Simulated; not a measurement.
# Cs3CrF6, r2SCAN +U: a self-consistent calculation at fixed positions

Program: an electronic-structure code (development build), plane waves with its own PAW datasets. The cell is a known structure type with other elements put in, then strained and with its atoms displaced. It was generated, and needn't be a real material.

## Input

Lengths are in Å, energies in eV and positions fractional. Keys for the starting density, mixing and convergence are left out.

```yaml
crystal:
  lattice:
    - [0.024486, 4.619266, 4.626657]
    - [4.657874, 0.090089, 4.561054]
    - [4.791759, 4.687547, -0.043795]
  atoms:
    - { symbol: Cs, position: [0.529031, 0.513209, 0.479834] }
    - { symbol: Cr, position: [0.008934, 0.003589, 0.007734] }
    - { symbol: F, position: [0.766153, 0.24394, 0.218432] }
    - { symbol: F, position: [0.2049, 0.801442, 0.219015] }
    - { symbol: F, position: [0.205948, 0.801009, 0.788698] }
    - { symbol: F, position: [0.764501, 0.227522, 0.783109] }
    - { symbol: F, position: [0.223994, 0.210017, 0.792063] }
    - { symbol: F, position: [0.781116, 0.797278, 0.21106] }
    - { symbol: Cs, position: [0.242746, 0.23526, 0.263846] }
    - { symbol: Cs, position: [0.730186, 0.762194, 0.764865] }
kpoints:
  mp_grid: { grid: [4, 4, 4], shift: [0.5, 0.0, 0.0] }
magnetization:
  spin_polarized: false
scf:
  occupations: { method: fermi_dirac }
  lower_state_search: "off"
hamiltonian:
  pseudopotentials: { kind: paw }
  xc: r2scan
  hubbard:
    projectors: all-electron-ortho-atomic
    sites: [{ species: Cr, l: d, u_eff: 5.57 }]
basis:
  ecutwfc: 500
```

## Result

- Free energy: -25304.5999 eV per cell, -2530.4600 eV per atom (its zero depends on the PAW datasets)
- Energy extrapolated to zero smearing: -25304.5310 eV per cell
- Valence electrons: 83
- k-points at the start of the run: 32
- Spin: not polarised

Electrons near each atom are the smooth valence density's integral over a sphere (radii in Å: Cs 1.40, Cr 1.40, F 0.96). The spheres may overlap, only waves up to 11 Å⁻¹ are summed, and the values aren't ionic charges.

| Atom | Electrons |
|---|---|
| Cs 1 | 6.81 |
| Cr 2 | 13.50 |
| F 3 | 6.72 |
| F 4 | 6.75 |
| F 5 | 6.72 |
| F 6 | 6.72 |
| F 7 | 6.73 |
| F 8 | 6.74 |
| Cs 9 | 6.68 |
| Cs 10 | 6.68 |

Eigenvalues of the Hubbard occupation matrices (for one spin):

- Cr 2 3d: 0.08 0.17 0.18 0.62 0.99

Long-wave Fourier components of the smooth valence density, as its integral over the cell times exp(-iG·r), in electrons:

| h k l | d, Å | Re | Im |
|---|---|---|---|
| 0 0 1 | 5.456 | 14.6 | -1.43 |
| 1 1 1 | 5.390 | 12.4 | -0.94 |
| 1 0 0 | 5.352 | 12.5 | 0.89 |
| 0 1 0 | 5.253 | 15.5 | -0.49 |
| 0 1 1 | 4.710 | 20.0 | 0.59 |
| 1 1 0 | 4.615 | 19.9 | -3.49 |
| 1 0 1 | 4.606 | 19.7 | -1.95 |
| 1 1 2 | 3.351 | 10.7 | -1.94 |
| 1 0 -1 | 3.336 | 10.7 | 0.18 |
| 2 1 1 | 3.269 | 9.81 | -2.43 |
| 1 2 1 | 3.258 | 10.5 | -0.14 |
| 0 1 -1 | 3.252 | 10.9 | -0.17 |
| 1 -1 0 | 3.238 | 10.4 | -4.44 |
| 0 1 2 | 2.873 | 3.83 | -0.55 |

A later search on this cell and these settings reached a state 5.6 meV per atom lower, so the state above isn't the ground state.
